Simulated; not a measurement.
# HGeSrB, a composed functional: a self-consistent calculation at fixed positions

Program: an electronic-structure code (development build), plane waves with its own PAW datasets. The cell is a known structure type with other elements put in, then strained and with its atoms displaced. It was generated, and needn't be a real material.

## Input

Lengths are in Å, energies in eV and positions fractional. Keys for the starting density, mixing and convergence are left out.

```yaml
crystal:
  lattice:
    - [2.017899, 3.509297, -0.008854]
    - [-2.025334, 3.513589, -0.007043]
    - [-0.002139, -0.010842, 4.785056]
  atoms:
    - { symbol: H, position: [0.666621, 0.67697, 0.915842] }
    - { symbol: Ge, position: [0.330897, 0.331457, 0.434638] }
    - { symbol: Sr, position: [0.997592, 0.993687, 0.006142] }
    - { symbol: B, position: [0.659833, 0.664392, 0.562454] }
kpoints:
  mp_grid: { grid: [3, 3, 2], shift: [0, 0, 0] }
magnetization:
  spin_polarized: false
scf:
  occupations: { method: fermi_dirac, width: 0.0727 }
hamiltonian:
  pseudopotentials: { kind: paw }
  xc:
    exchange: pbe
    correlation: pbe
    exx: { coeff: 0.44, omega: 0.271 }
basis:
  ecutwfc: 420
```

## Result

The hybrid ran on the mesh above. Its free energy and density were then corrected to a 5×5×4 mesh, by adding the change that a PBE run showed between the two meshes.

- Free energy: -8017.2574 eV per cell, -2004.3144 eV per atom (its zero depends on the PAW datasets)
- Valence electrons: 28
- k-points at the start of the run: 10
- Spin: not polarised

Electrons near each atom are the smooth valence density's integral over a sphere (radii in Å: H 0.66, Ge 1.40, Sr 1.40, B 1.15). The spheres may overlap, only waves up to 11 Å⁻¹ are summed, and the values aren't ionic charges.

| Atom | Electrons |
|---|---|
| H 1 | 0.65 |
| Ge 2 | 12.89 |
| Sr 3 | 8.07 |
| B 4 | 2.34 |

Long-wave Fourier components of the smooth valence density, as its integral over the cell times exp(-iG·r), in electrons:

| h k l | d, Å | Re | Im |
|---|---|---|---|
| 0 0 1 | 4.785 | -5.12 | -3.75 |
| 1 1 0 | 3.511 | -1.29 | 7.20 |
| 0 1 0 | 3.507 | -0.95 | -6.90 |
| 1 0 0 | 3.501 | -0.99 | -7.10 |
| 1 1 -1 | 2.837 | 4.98 | -8.02 |
| 0 1 -1 | 2.831 | 12.7 | 5.88 |
| 1 0 -1 | 2.829 | 12.7 | 5.83 |
| 0 1 1 | 2.827 | 4.74 | 8.55 |
| 1 1 1 | 2.825 | 12.8 | -5.11 |
| 1 0 1 | 2.821 | 4.70 | 8.40 |
| 0 0 2 | 2.393 | 9.79 | 5.75 |
| 1 2 0 | 2.028 | 10.5 | 0.47 |
| 2 1 0 | 2.024 | 10.5 | 0.48 |
| 1 -1 0 | 2.022 | 10.5 | 0.01 |

This state isn't known to be the ground state.
